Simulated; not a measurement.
# MgO6C2, r2SCAN: a self-consistent calculation at fixed positions

Program: an electronic-structure code (development build), plane waves with its own PAW datasets. The cell is a crystal's, with a point defect. It was generated, and needn't be a real material.

## Input

Lengths are in Å, energies in eV and positions fractional. Keys for the starting density, mixing and convergence are left out.

```yaml
crystal:
  lattice:
    - [2.620987, 4.40749, 0.032227]
    - [-2.56274, 4.37386, 0.009327]
    - [0.006086, -2.900399, 5.656448]
  atoms:
    - { symbol: Mg, position: [0.996686, 0.99881, 0.989909] }
    - { symbol: O, position: [0.112749, 0.122614, 0.7734] }
    - { symbol: O, position: [0.554232, 0.110635, 0.776305] }
    - { symbol: O, position: [0.121449, 0.551417, 0.767096] }
    - { symbol: O, position: [0.448465, 0.8895, 0.21806] }
    - { symbol: O, position: [0.900342, 0.880987, 0.22938] }
    - { symbol: O, position: [0.879851, 0.457175, 0.227655] }
    - { symbol: C, position: [0.24383, 0.27216, 0.777488] }
    - { symbol: C, position: [0.726259, 0.758926, 0.222618] }
kpoints:
  mp_grid: { grid: [4, 4, 3], shift: [0.0, 0.0, 0.0] }
magnetization:
  spin_polarized: false
scf:
  occupations: { method: fermi_dirac }
  lower_state_search: "off"
hamiltonian:
  pseudopotentials: { kind: paw }
  xc: r2scan
basis:
  ecutwfc: 500
```

## Result

- Free energy: -5837.5732 eV per cell, -648.6192 eV per atom (its zero depends on the PAW datasets)
- Energy extrapolated to zero smearing: -5837.4657 eV per cell
- Valence electrons: 54
- k-points at the start of the run: 26
- Spin: not polarised

Electrons near each atom are the smooth valence density's integral over a sphere (radii in Å: Mg 1.40, O 0.95, C 1.06). The spheres may overlap, only waves up to 11 Å⁻¹ are summed, and the values aren't ionic charges.

| Atom | Electrons |
|---|---|
| Mg 1 | 9.30 |
| O 2 | 6.00 |
| O 3 | 5.72 |
| O 4 | 5.93 |
| O 5 | 5.95 |
| O 6 | 5.86 |
| O 7 | 5.76 |
| C 8 | 5.93 |
| C 9 | 5.86 |

Long-wave Fourier components of the smooth valence density, as its integral over the cell times exp(-iG·r), in electrons:

| h k l | d, Å | Re | Im |
|---|---|---|---|
| 0 0 1 | 5.670 | 14.5 | 0.61 |
| 1 0 0 | 4.354 | 13.6 | -0.16 |
| 0 1 0 | 4.292 | 13.4 | 0.27 |
| 1 1 -1 | 4.241 | 13.7 | -0.44 |
| 1 0 -1 | 3.950 | -6.77 | -0.57 |
| 0 1 -1 | 3.939 | -6.26 | 0.09 |
| 1 1 0 | 3.916 | -5.92 | 0.36 |
| 1 0 1 | 3.107 | 20.1 | 0.78 |
| 0 1 1 | 3.066 | 21.3 | 0.09 |
| 1 1 -2 | 3.040 | 20.5 | -1.28 |
| 0 0 2 | 2.835 | -21.0 | 0.48 |
| 0 1 -2 | 2.704 | -1.29 | -0.97 |
| 1 1 1 | 2.701 | -1.31 | 0.17 |
| 1 0 -2 | 2.695 | -0.92 | -0.71 |

This state isn't known to be the ground state.
